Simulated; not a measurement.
# BrI2NLi6Ga2Dy, r2SCAN: a self-consistent calculation at fixed positions

Program: an electronic-structure code (development build), plane waves with its own PAW datasets. The cell is a stack of two films. It was generated, and needn't be a real material.

## Input

Lengths are in Å, energies in eV and positions fractional. Keys for the starting density, mixing and convergence are left out.

```yaml
crystal:
  lattice:
    - [6.221107, -0.038959, 0.049622]
    - [2.430824, -4.906842, 0.014905]
    - [0.076335, 0.008438, 9.147556]
  atoms:
    - { symbol: Br, position: [0.557524, 0.77637, 0.613376] }
    - { symbol: I, position: [0.227133, 0.446792, 0.439034] }
    - { symbol: I, position: [0.54598, 0.765316, 0.088075] }
    - { symbol: "N", position: [0.882356, 0.117412, 0.259329] }
    - { symbol: Li, position: [0.016911, 0.242399, 0.124067] }
    - { symbol: Li, position: [0.005419, 0.877862, 0.131779] }
    - { symbol: Li, position: [0.768469, 0.989518, 0.397469] }
    - { symbol: Li, position: [0.746545, 0.369058, 0.392445] }
    - { symbol: Li, position: [0.112162, 0.98866, 0.392752] }
    - { symbol: Li, position: [0.638019, 0.250808, 0.143296] }
    - { symbol: Ga, position: [0.301387, 0.967951, 0.893206] }
    - { symbol: Ga, position: [0.453174, 0.368816, 0.826278] }
    - { symbol: Dy, position: [0.872872, 0.675832, 0.861681] }
kpoints:
  mp_grid: { grid: [3, 4, 2], shift: [0.5, 0.5, 0.0] }
magnetization:
  spin_polarized: false
scf:
  occupations: { method: fermi_dirac }
  lower_state_search: standard
hamiltonian:
  pseudopotentials: { kind: paw }
  xc: r2scan
basis:
  ecutwfc: 500
```

## Result

- Free energy: -37662.1836 eV per cell, -2897.0910 eV per atom (its zero depends on the PAW datasets)
- Energy extrapolated to zero smearing: -37661.9863 eV per cell
- Valence electrons: 110
- k-points at the start of the run: 12
- Spin: not polarised

Electrons near each atom are the smooth valence density's integral over a sphere (radii in Å: Br 1.40, I 1.40, N 1.02, Li 1.40, Ga 1.40, Dy 1.40). The spheres may overlap, only waves up to 11 Å⁻¹ are summed, and the values aren't ionic charges.

| Atom | Electrons |
|---|---|
| Br 1 | 6.13 |
| I 2 | 15.15 |
| I 3 | 15.34 |
| N 4 | 5.13 |
| Li 5 | 3.41 |
| Li 6 | 3.76 |
| Li 7 | 3.46 |
| Li 8 | 3.43 |
| Li 9 | 3.35 |
| Li 10 | 3.53 |
| Ga 11 | 12.21 |
| Ga 12 | 11.74 |
| Dy 13 | 17.88 |

Long-wave Fourier components of the smooth valence density, as its integral over the cell times exp(-iG·r), in electrons:

| h k l | d, Å | Re | Im |
|---|---|---|---|
| 0 0 1 | 9.147 | 20.3 | 6.71 |
| 1 0 0 | 5.557 | -10.5 | -2.28 |
| 1 1 0 | 4.932 | -14.1 | -0.85 |
| 0 1 0 | 4.891 | -6.39 | 14.9 |
| 1 0 1 | 4.782 | -6.30 | 3.48 |
| 1 0 -1 | 4.717 | -11.6 | 17.3 |
| 0 0 2 | 4.573 | 6.12 | 28.4 |
| 1 1 1 | 4.363 | -10.6 | -32.1 |
| 1 1 -1 | 4.320 | -1.51 | -4.03 |
| 0 1 -1 | 4.317 | 19.8 | 24.7 |
| 0 1 1 | 4.310 | 2.12 | 10.4 |
| 1 0 2 | 3.558 | 8.41 | 1.48 |
| 1 0 -2 | 3.505 | -15.6 | -23.8 |
| 1 1 2 | 3.373 | -30.3 | -14.0 |

This state isn't known to be the ground state.
